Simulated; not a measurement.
# Bi2Mg2N, r2SCAN with spin-orbit coupling: a self-consistent calculation at fixed positions

Program: an electronic-structure code (development build), plane waves with its own PAW datasets. The cell is a known structure type with other elements put in, at an estimated volume. It was generated, and needn't be a real material.

## Input

Lengths are in Å, energies in eV and positions fractional. Keys for the starting density, mixing and convergence are left out.

```yaml
crystal:
  lattice:
    - [2.243432, 3.885735, 0.0]
    - [-2.243432, 3.885735, 0.0]
    - [0.0, 0.0, 7.588893]
  atoms:
    - { symbol: Bi, position: [0.3333, 0.3334, 0.2641] }
    - { symbol: Bi, position: [0.6667, 0.6666, 0.7359] }
    - { symbol: Mg, position: [0.3333, 0.3334, 0.6274] }
    - { symbol: Mg, position: [0.6667, 0.6666, 0.3726] }
    - { symbol: "N", position: [0.0, 0.0, 0.0] }
kpoints:
  mp_grid: { grid: [5, 5, 3], shift: [0.0, 0.0, 0.5] }
magnetization:
  noncollinear: true
  spin_orbit: true
scf:
  occupations: { method: methfessel_paxton, width: 0.2954 }
hamiltonian:
  pseudopotentials: { kind: paw_fr }
  xc: r2scan
basis:
  ecutwfc: 500
```

## Result

- Free energy: -28986.0490 eV per cell, -5797.2098 eV per atom (its zero depends on the PAW datasets)
- Energy extrapolated to zero smearing: -28986.0464 eV per cell
- Valence electrons: 55
- k-points at the start of the run: 24
- Spin: spinor wavefunctions, with every site's spin moment under 0.01 μB

Electrons near each atom are the smooth valence density's integral over a sphere (radii in Å: Bi 1.40, Mg 1.40, N 1.02). The spheres may overlap, only waves up to 11 Å⁻¹ are summed, and the values aren't ionic charges.

| Atom | Electrons |
|---|---|
| Bi 1 | 13.00 |
| Bi 2 | 13.00 |
| Mg 3 | 9.09 |
| Mg 4 | 9.09 |
| N 5 | 4.15 |

Long-wave Fourier components of the smooth valence density, as its integral over the cell times exp(-iG·r), in electrons:

| h k l | d, Å | Re | Im |
|---|---|---|---|
| 0 0 1 | 7.589 | -10.4 | 0.00 |
| 0 1 0 | 3.886 | -13.9 | 0.00 |
| 1 1 0 | 3.886 | -13.8 | 0.00 |
| 1 0 0 | 3.886 | -13.8 | 0.00 |
| 0 0 2 | 3.794 | -15.8 | 0.00 |
| 0 1 1 | 3.459 | 3.33 | 0.00 |
| 0 1 -1 | 3.459 | 16.2 | 0.00 |
| 1 1 1 | 3.459 | 16.2 | 0.00 |
| 1 1 -1 | 3.459 | 3.32 | 0.00 |
| 1 0 1 | 3.459 | 3.32 | 0.00 |
| 1 0 -1 | 3.459 | 16.2 | 0.00 |
| 0 1 2 | 2.715 | 0.55 | 0.00 |
| 0 1 -2 | 2.715 | 19.5 | 0.00 |
| 1 1 2 | 2.715 | 19.5 | 0.00 |

A later search on this cell and these settings reached a state 239 meV per atom lower, so the state above isn't the ground state.
